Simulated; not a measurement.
# KAg2PS4, a composed functional: a self-consistent calculation at fixed positions

Program: an electronic-structure code (development build), plane waves with its own PAW datasets. The cell is strained, with displaced atoms. It was generated, and needn't be a real material.

## Input

Lengths are in Å, energies in eV and positions fractional. Keys for the starting density, mixing and convergence are left out.

```yaml
crystal:
  lattice:
    - [-3.288403, 3.268726, 3.94289]
    - [3.264135, -3.319418, 3.96439]
    - [3.282544, 3.313559, -3.984136]
  atoms:
    - { symbol: K, position: [0.495876, 0.494898, 0.995327] }
    - { symbol: Ag, position: [0.762206, 0.252006, 0.507029] }
    - { symbol: Ag, position: [0.239094, 0.741518, 0.488069] }
    - { symbol: P, position: [0.996187, 0.994783, 0.996164] }
    - { symbol: S, position: [0.328394, 0.319243, 0.370229] }
    - { symbol: S, position: [0.690747, 0.042546, 0.0045] }
    - { symbol: S, position: [0.96156, 0.956265, 0.641775] }
    - { symbol: S, position: [0.053764, 0.687157, 0.004373] }
kpoints:
  mp_grid: { grid: [4, 4, 4], shift: [0.0, 0.0, 0.5] }
magnetization:
  spin_polarized: false
scf:
  occupations: { method: gaussian, width: 0.0188 }
  lower_state_search: "off"
hamiltonian:
  pseudopotentials: { kind: paw }
  xc: { exchange: r2scan, correlation: pbesol }
basis:
  ecutwfc: 500
```

## Result

- Free energy: -21171.5252 eV per cell, -2646.4406 eV per atom (its zero depends on the PAW datasets)
- Energy extrapolated to zero smearing: -21171.5252 eV per cell
- Valence electrons: 76
- k-points at the start of the run: 32
- Spin: not polarised

Electrons near each atom are the smooth valence density's integral over a sphere (radii in Å: K 1.40, Ag 1.40, P 1.39, S 1.32). The spheres may overlap, only waves up to 11 Å⁻¹ are summed, and the values aren't ionic charges.

| Atom | Electrons |
|---|---|
| K 1 | 7.85 |
| Ag 2 | 18.04 |
| Ag 3 | 18.03 |
| P 4 | 5.92 |
| S 5 | 5.56 |
| S 6 | 5.66 |
| S 7 | 5.62 |
| S 8 | 5.64 |

Long-wave Fourier components of the smooth valence density, as the integral over the cell of the density times exp(-iG·r), in electrons:

| h k l | d, Å | Re | Im |
|---|---|---|---|
| 0 1 -1 | 5.090 | 0.51 | 0.34 |
| 1 0 -1 | 5.058 | 0.88 | -0.10 |
| 0 1 0 | 5.027 | 0.28 | -0.04 |
| 1 0 0 | 5.027 | 3.50 | -0.32 |
| 1 -1 0 | 4.646 | -18.6 | 0.57 |
| 0 0 1 | 4.637 | -18.8 | -0.25 |
| 1 1 -1 | 3.953 | -22.9 | 0.28 |
| 1 -1 1 | 3.291 | 26.3 | 0.53 |
| 1 -1 -1 | 3.273 | 26.4 | -1.21 |
| 1 1 -2 | 3.028 | 31.9 | 8.43 |
| 0 2 -1 | 3.018 | 31.9 | -7.63 |
| 2 0 -1 | 3.004 | 31.0 | -9.02 |
| 1 1 0 | 2.989 | 32.0 | 9.42 |
| 0 1 -2 | 2.767 | -3.11 | 4.89 |

This state isn't known to be the ground state.
